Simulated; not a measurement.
# V2F4, PBE +U: a self-consistent calculation at fixed positions

Program: an electronic-structure code (development build), plane waves with its own PAW datasets. The cell is a known structure type with other elements put in, at an estimated volume. It was generated, and needn't be a real material.

## Input

Lengths are in Å, energies in eV and positions fractional. Keys for the starting density, mixing and convergence are left out.

```yaml
crystal:
  lattice:
    - [4.85894701, 0.0, 0.0]
    - [0.0, 4.85894701, 0.0]
    - [0.0, 0.0, 3.19403696]
  atoms:
    - { symbol: V, position: [0.0, 0.0, 0.0], spin: 3.0 }
    - { symbol: V, position: [0.5, 0.5, 0.5], spin: -3.0 }
    - { symbol: F, position: [0.304, 0.304, 0.0] }
    - { symbol: F, position: [0.696, 0.696, 0.0] }
    - { symbol: F, position: [0.804, 0.196, 0.5] }
    - { symbol: F, position: [0.196, 0.804, 0.5] }
kpoints:
  mp_grid: { grid: [4, 4, 6], shift: [0.0, 0.0, 0.0] }
magnetization:
  spin_polarized: true
scf:
  occupations: { method: fermi_dirac }
hamiltonian:
  pseudopotentials: { kind: paw }
  xc: pbe
  hubbard:
    projectors: all-electron-ortho-atomic
    sites: [{ species: V, l: d, u_eff: 5.42 }]
basis:
  ecutwfc: 420
```

## Result

- Free energy: -9059.2874 eV per cell, -1509.8812 eV per atom (its zero depends on the PAW datasets)
- Energy extrapolated to zero smearing: -9059.2874 eV per cell
- Valence electrons: 54
- k-points at the start of the run: 28
- Spin: collinear
- Total spin moment of the cell: about 0.0 μB

Electrons near each atom are the smooth valence density's integral over a sphere (radii in Å: V 1.40, F 0.96). The spheres may overlap, only waves up to 11 Å⁻¹ are summed, and the values aren't ionic charges. The spin moments are the program's own, from other spheres that don't overlap.

| Atom | Electrons | Spin moment, μB |
|---|---|---|
| V 1 | 12.19 | 2.28 |
| V 2 | 12.19 | -2.28 |
| F 3 | 6.77 | -0.01 |
| F 4 | 6.77 | -0.01 |
| F 5 | 6.77 | 0.01 |
| F 6 | 6.77 | 0.01 |

Long-wave Fourier components of the smooth valence density, as its integral over the cell times exp(-iG·r), in electrons:

| h k l | d, Å | Re | Im |
|---|---|---|---|
| 1 1 0 | 3.436 | 20.6 | 0.00 |
| 1 -1 0 | 3.436 | 20.6 | 0.00 |
| 0 1 1 | 2.669 | 8.56 | 0.00 |
| 0 1 -1 | 2.669 | 8.56 | 0.00 |
| 1 0 1 | 2.669 | 8.56 | 0.00 |
| 1 0 -1 | 2.669 | 8.56 | 0.00 |
| 0 2 0 | 2.429 | -0.63 | 0.00 |
| 2 0 0 | 2.429 | -0.63 | 0.00 |
| 1 1 1 | 2.339 | -16.6 | 0.00 |
| 1 1 -1 | 2.339 | -16.6 | 0.00 |
| 1 -1 1 | 2.339 | 16.6 | 0.00 |
| 1 -1 -1 | 2.339 | 16.6 | 0.00 |
| 1 2 0 | 2.173 | 10.3 | 0.00 |
| 1 -2 0 | 2.173 | -10.3 | 0.00 |

This state isn't known to be the ground state.
